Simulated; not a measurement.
# I2O4Sr2Bi2, LDA with spin-orbit coupling: a self-consistent calculation at fixed positions

Program: an electronic-structure code (development build), plane waves with its own PAW datasets. The cell is strained, with displaced atoms. It was generated, and needn't be a real material.

## Input

Lengths are in Å, energies in eV and positions fractional. Keys for the starting density, mixing and convergence are left out.

```yaml
crystal:
  lattice:
    - [6.007679, 0.052146, -0.09878]
    - [2.943747, -6.676505, 0.091289]
    - [0.096492, 0.119249, -5.804807]
  atoms:
    - { symbol: I, position: [0.737878, 0.512196, 0.74604] }
    - { symbol: I, position: [0.263076, 0.483633, 0.258289] }
    - { symbol: O, position: [0.249897, 0.003226, 0.99895] }
    - { symbol: O, position: [0.754157, 0.998482, 0.507273] }
    - { symbol: O, position: [0.744349, 0.009934, 0.998146] }
    - { symbol: O, position: [0.245665, 0.012694, 0.501518] }
    - { symbol: Sr, position: [0.407676, 0.190578, 0.741543] }
    - { symbol: Sr, position: [0.593906, 0.813551, 0.259625] }
    - { symbol: Bi, position: [0.065351, 0.859915, 0.750846] }
    - { symbol: Bi, position: [0.922634, 0.150926, 0.247696] }
kpoints:
  mp_grid: { grid: [3, 3, 3], shift: [0.0, 0.0, 0.5] }
magnetization:
  noncollinear: true
  spin_orbit: true
scf:
  occupations: { method: gaussian, width: 0.0245 }
hamiltonian:
  pseudopotentials: { kind: paw_fr }
  xc: lda
basis:
  ecutwfc: 420
```

## Result

- Free energy: -48087.3785 eV per cell, -4808.7378 eV per atom (its zero depends on the PAW datasets)
- Energy extrapolated to zero smearing: -48087.3785 eV per cell
- Valence electrons: 108
- k-points at the start of the run: 14
- Spin: spinor wavefunctions, with every site's spin moment under 0.01 μB

Electrons near each atom are the smooth valence density's integral over a sphere (radii in Å: I 1.40, O 0.95, Sr 1.40, Bi 1.40). The spheres may overlap, only waves up to 11 Å⁻¹ are summed, and the values aren't ionic charges.

| Atom | Electrons |
|---|---|
| I 1 | 15.12 |
| I 2 | 15.12 |
| O 3 | 5.57 |
| O 4 | 5.60 |
| O 5 | 5.59 |
| O 6 | 5.58 |
| Sr 7 | 8.15 |
| Sr 8 | 8.10 |
| Bi 9 | 12.73 |
| Bi 10 | 12.70 |

Long-wave Fourier components of the smooth valence density, as its integral over the cell times exp(-iG·r), in electrons:

| h k l | d, Å | Re | Im |
|---|---|---|---|
| 0 1 0 | 6.698 | 14.6 | -1.90 |
| 0 0 1 | 5.799 | -1.78 | 0.46 |
| 1 0 0 | 5.514 | 6.64 | 0.83 |
| 1 1 0 | 5.446 | 8.27 | 0.29 |
| 0 1 -1 | 4.476 | 7.89 | -0.91 |
| 0 1 1 | 4.297 | -6.11 | 0.62 |
| 1 0 1 | 4.092 | -9.31 | 0.73 |
| 1 1 1 | 3.995 | 9.75 | -0.03 |
| 1 1 -1 | 3.945 | -7.74 | -0.69 |
| 1 0 -1 | 3.905 | 9.84 | 0.00 |
| 1 -1 0 | 3.612 | 10.1 | 0.20 |
| 1 2 0 | 3.555 | 7.56 | -0.09 |
| 0 2 0 | 3.349 | 28.8 | -0.39 |
| 1 -1 1 | 3.141 | 45.1 | 0.63 |

This state isn't known to be the ground state.
